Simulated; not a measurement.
# Au4Se4, r2SCAN: a self-consistent calculation at fixed positions

Program: an electronic-structure code (development build), plane waves with its own PAW datasets. The cell is a crystal's, with a point defect. It was generated, and needn't be a real material.

## Input

Lengths are in Å, energies in eV and positions fractional. Keys for the starting density, mixing and convergence are left out.

```yaml
crystal:
  lattice:
    - [8.371637, 0.009676, 0.145756]
    - [0.009676, 8.841319, 0.038671]
    - [0.072878, 0.019336, 4.157612]
  atoms:
    - { symbol: Au, position: [0.978943, 0.021679, 0.057971] }
    - { symbol: Se, position: [0.00807, 0.510606, 0.974364] }
    - { symbol: Au, position: [0.515525, 0.992983, 0.997376] }
    - { symbol: Au, position: [0.486702, 0.508639, 0.020609] }
    - { symbol: Se, position: [0.243026, 0.261278, 0.465042] }
    - { symbol: Au, position: [0.257651, 0.745606, 0.511628] }
    - { symbol: Se, position: [0.74572, 0.224653, 0.565451] }
    - { symbol: Se, position: [0.732246, 0.739862, 0.492899] }
kpoints:
  mp_grid: { grid: [2, 2, 4], shift: [0.5, 0.5, 0.0] }
magnetization:
  spin_polarized: false
scf:
  occupations: { method: fermi_dirac }
  lower_state_search: "off"
hamiltonian:
  pseudopotentials: { kind: paw }
  xc: r2scan
basis:
  ecutwfc: 500
```

## Result

- Free energy: -74552.5445 eV per cell, -9319.0681 eV per atom (its zero depends on the PAW datasets)
- Energy extrapolated to zero smearing: -74552.3805 eV per cell
- Valence electrons: 140
- k-points at the start of the run: 8
- Spin: not polarised

Electrons near each atom are the smooth valence density's integral over a sphere (radii in Å: Au 1.40, Se 1.40). The spheres may overlap, only waves up to 11 Å⁻¹ are summed, and the values aren't ionic charges.

| Atom | Electrons |
|---|---|
| Au 1 | 17.43 |
| Se 2 | 14.42 |
| Au 3 | 17.44 |
| Au 4 | 17.43 |
| Se 5 | 14.46 |
| Au 6 | 17.46 |
| Se 7 | 14.48 |
| Se 8 | 14.47 |

Long-wave Fourier components of the smooth valence density, as the integral over the cell of the density times exp(-iG·r), in electrons:

| h k l | d, Å | Re | Im |
|---|---|---|---|
| 0 1 0 | 8.841 | 2.40 | 3.18 |
| 1 0 0 | 8.368 | -4.94 | -0.85 |
| 1 1 0 | 6.083 | 4.81 | 3.21 |
| 1 -1 0 | 6.071 | -0.50 | 14.4 |
| 0 2 0 | 4.420 | 3.84 | -10.9 |
| 2 0 0 | 4.184 | 2.93 | -1.11 |
| 0 0 1 | 4.156 | 3.65 | -1.96 |
| 1 2 0 | 3.912 | 6.23 | -1.06 |
| 1 -2 0 | 3.905 | -6.94 | 8.41 |
| 2 1 0 | 3.785 | 1.33 | -1.16 |
| 2 -1 0 | 3.779 | 0.86 | 1.07 |
| 1 0 1 | 3.775 | -6.18 | 1.99 |
| 0 1 1 | 3.774 | 2.10 | -6.41 |
| 0 1 -1 | 3.748 | 0.10 | 1.26 |

This state isn't known to be the ground state.
